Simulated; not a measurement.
# Li8Zn8P8, r2SCAN: a self-consistent calculation at fixed positions

Program: an electronic-structure code (development build), plane waves with its own PAW datasets. The cell is disordered. It was generated, and needn't be a real material.

## Input

Lengths are in Å, energies in eV and positions fractional. Keys for the starting density, mixing and convergence are left out.

```yaml
crystal:
  lattice:
    - [8.25061, 1.937203, -0.088083]
    - [0.176784, 7.02527, -1.476004]
    - [-0.022582, 0.776092, 7.387672]
  atoms:
    - { symbol: Li, position: [0.909883, 0.167847, 0.630308] }
    - { symbol: Li, position: [0.18279, 0.854807, 0.603087] }
    - { symbol: Li, position: [0.634237, 0.578484, 0.029656] }
    - { symbol: Li, position: [0.210496, 0.230776, 0.031673] }
    - { symbol: Li, position: [0.801139, 0.440253, 0.322242] }
    - { symbol: Li, position: [0.942367, 0.985481, 0.265881] }
    - { symbol: Li, position: [0.592349, 0.145246, 0.580583] }
    - { symbol: Li, position: [0.38819, 0.058325, 0.310415] }
    - { symbol: Zn, position: [0.716834, 0.537457, 0.675369] }
    - { symbol: Zn, position: [0.890765, 0.234985, 0.994629] }
    - { symbol: Zn, position: [0.618871, 0.20714, 0.164396] }
    - { symbol: Zn, position: [0.111328, 0.591531, 0.350184] }
    - { symbol: Zn, position: [0.876926, 0.798339, 0.594111] }
    - { symbol: Zn, position: [0.689383, 0.827024, 0.305912] }
    - { symbol: Zn, position: [0.959331, 0.585649, 0.03482] }
    - { symbol: Zn, position: [0.423282, 0.492736, 0.476747] }
    - { symbol: P, position: [0.071211, 0.883026, 0.937816] }
    - { symbol: P, position: [0.438114, 0.38311, 0.876606] }
    - { symbol: P, position: [0.093501, 0.246413, 0.383774] }
    - { symbol: P, position: [0.496049, 0.823812, 0.577084] }
    - { symbol: P, position: [0.776371, 0.898603, 0.929777] }
    - { symbol: P, position: [0.485291, 0.026094, 0.872404] }
    - { symbol: P, position: [0.366381, 0.742367, 0.875978] }
    - { symbol: P, position: [0.281808, 0.174029, 0.653843] }
kpoints:
  mp_grid: { grid: [3, 3, 3], shift: [0.5, 0.5, 0.5] }
magnetization:
  spin_polarized: false
scf:
  occupations: { method: fermi_dirac, width: 0.0791 }
  lower_state_search: "off"
hamiltonian:
  pseudopotentials: { kind: paw }
  xc: r2scan
basis:
  ecutwfc: 500
```

## Result

- Free energy: -34318.4309 eV per cell, -1429.9346 eV per atom (its zero depends on the PAW datasets)
- Energy extrapolated to zero smearing: -34318.3501 eV per cell
- Valence electrons: 160
- k-points at the start of the run: 14
- Spin: not polarised

Electrons near each atom are the smooth valence density's integral over a sphere (radii in Å: Li 1.40, Zn 1.40, P 1.39). The spheres may overlap, only waves up to 11 Å⁻¹ are summed, and the values aren't ionic charges.

| Atom | Electrons |
|---|---|
| Li 1 | 2.62 |
| Li 2 | 2.79 |
| Li 3 | 2.71 |
| Li 4 | 2.60 |
| Li 5 | 2.72 |
| Li 6 | 2.67 |
| Li 7 | 2.74 |
| Li 8 | 2.67 |
| Zn 9 | 11.07 |
| Zn 10 | 11.13 |
| Zn 11 | 11.09 |
| Zn 12 | 11.09 |
| Zn 13 | 11.15 |
| Zn 14 | 11.17 |
| Zn 15 | 11.08 |
| Zn 16 | 10.95 |
| P 17 | 4.41 |
| P 18 | 4.30 |
| P 19 | 4.38 |
| P 20 | 4.45 |
| P 21 | 4.44 |
| P 22 | 4.55 |
| P 23 | 4.37 |
| P 24 | 4.31 |

Long-wave Fourier components of the smooth valence density, as the integral over the cell of the density times exp(-iG·r), in electrons:

| h k l | d, Å | Re | Im |
|---|---|---|---|
| 1 0 0 | 8.201 | 4.75 | 26.6 |
| 0 0 1 | 7.384 | -4.13 | -5.37 |
| 0 1 0 | 6.912 | -12.1 | 8.86 |
| 1 1 0 | 6.097 | -9.50 | 13.8 |
| 1 0 1 | 5.593 | 12.9 | 4.59 |
| 1 0 -1 | 5.388 | 10.6 | 12.6 |
| 0 1 -1 | 5.343 | 13.0 | -20.1 |
| 1 1 -1 | 4.866 | -14.6 | -14.9 |
| 0 1 1 | 4.794 | 1.87 | -17.1 |
| 1 -1 0 | 4.730 | 2.44 | -5.90 |
| 1 1 1 | 4.553 | 20.5 | 0.84 |
| 1 -1 1 | 4.169 | -11.0 | 12.3 |
| 2 0 0 | 4.101 | 6.05 | 4.61 |
| 2 1 0 | 3.997 | -3.04 | -5.74 |

This state isn't known to be the ground state.
